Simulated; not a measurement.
# Lu2Zn2, a composed functional: a self-consistent calculation at fixed positions

Program: an electronic-structure code (development build), plane waves with its own PAW datasets. The cell is a known structure type with other elements put in, at an estimated volume, with no exact symmetry. It was generated, and needn't be a real material.

## Input

Lengths are in Å, energies in eV and positions fractional. Keys for the starting density, mixing and convergence are left out.

```yaml
crystal:
  lattice:
    - [7.15613006, 0.0824452, -0.10863652]
    - [0.0412221, 3.57182905, 0.00340108]
    - [-0.05431826, 0.00340108, 3.47385391]
  atoms:
    - { symbol: Lu, position: [0.991797, 0.089354, 0.057214] }
    - { symbol: Lu, position: [0.506301, 0.051339, 0.994423] }
    - { symbol: Zn, position: [0.212407, 0.513578, 0.484091] }
    - { symbol: Zn, position: [0.737761, 0.438952, 0.465975] }
kpoints:
  mp_grid: { grid: [3, 5, 5], shift: [0.0, 0.0, 0.5] }
magnetization:
  spin_polarized: false
scf:
  occupations: { method: fermi_dirac, width: 0.0136 }
  lower_state_search: "off"
hamiltonian:
  pseudopotentials: { kind: paw }
  xc: { exchange: r2scan, correlation: pbe }
basis:
  ecutwfc: 500
```

## Result

- Free energy: -36133.4857 eV per cell, -9033.3714 eV per atom (its zero depends on the PAW datasets)
- Energy extrapolated to zero smearing: -36133.4845 eV per cell
- Valence electrons: 74
- k-points at the start of the run: 38
- Spin: not polarised

Electrons near each atom are the smooth valence density's integral over a sphere (radii in Å: Lu 1.40, Zn 1.40). The spheres may overlap, only waves up to 11 Å⁻¹ are summed, and the values aren't ionic charges.

| Atom | Electrons |
|---|---|
| Lu 1 | 22.88 |
| Lu 2 | 22.77 |
| Zn 3 | 11.27 |
| Zn 4 | 11.39 |

Long-wave Fourier components of the smooth valence density, as its integral over the cell times exp(-iG·r), in electrons:

| h k l | d, Å | Re | Im |
|---|---|---|---|
| 1 0 0 | 7.152 | 1.77 | 2.38 |
| 2 0 0 | 3.576 | 20.0 | -5.25 |
| 0 1 0 | 3.571 | 15.8 | -18.7 |
| 0 0 1 | 3.473 | 17.8 | -8.78 |
| 1 1 0 | 3.225 | 1.52 | -1.57 |
| 1 -1 0 | 3.166 | -7.93 | 5.20 |
| 1 0 -1 | 3.162 | -3.79 | 8.38 |
| 1 0 1 | 3.087 | -1.18 | -5.33 |
| 2 1 0 | 2.557 | 41.7 | -6.01 |
| 2 0 -1 | 2.531 | 43.6 | 7.38 |
| 2 -1 0 | 2.498 | 40.4 | 15.3 |
| 0 1 1 | 2.493 | 37.4 | -12.0 |
| 0 1 -1 | 2.486 | 43.7 | -8.45 |
| 2 0 1 | 2.454 | 42.6 | 2.21 |

This state isn't known to be the ground state.
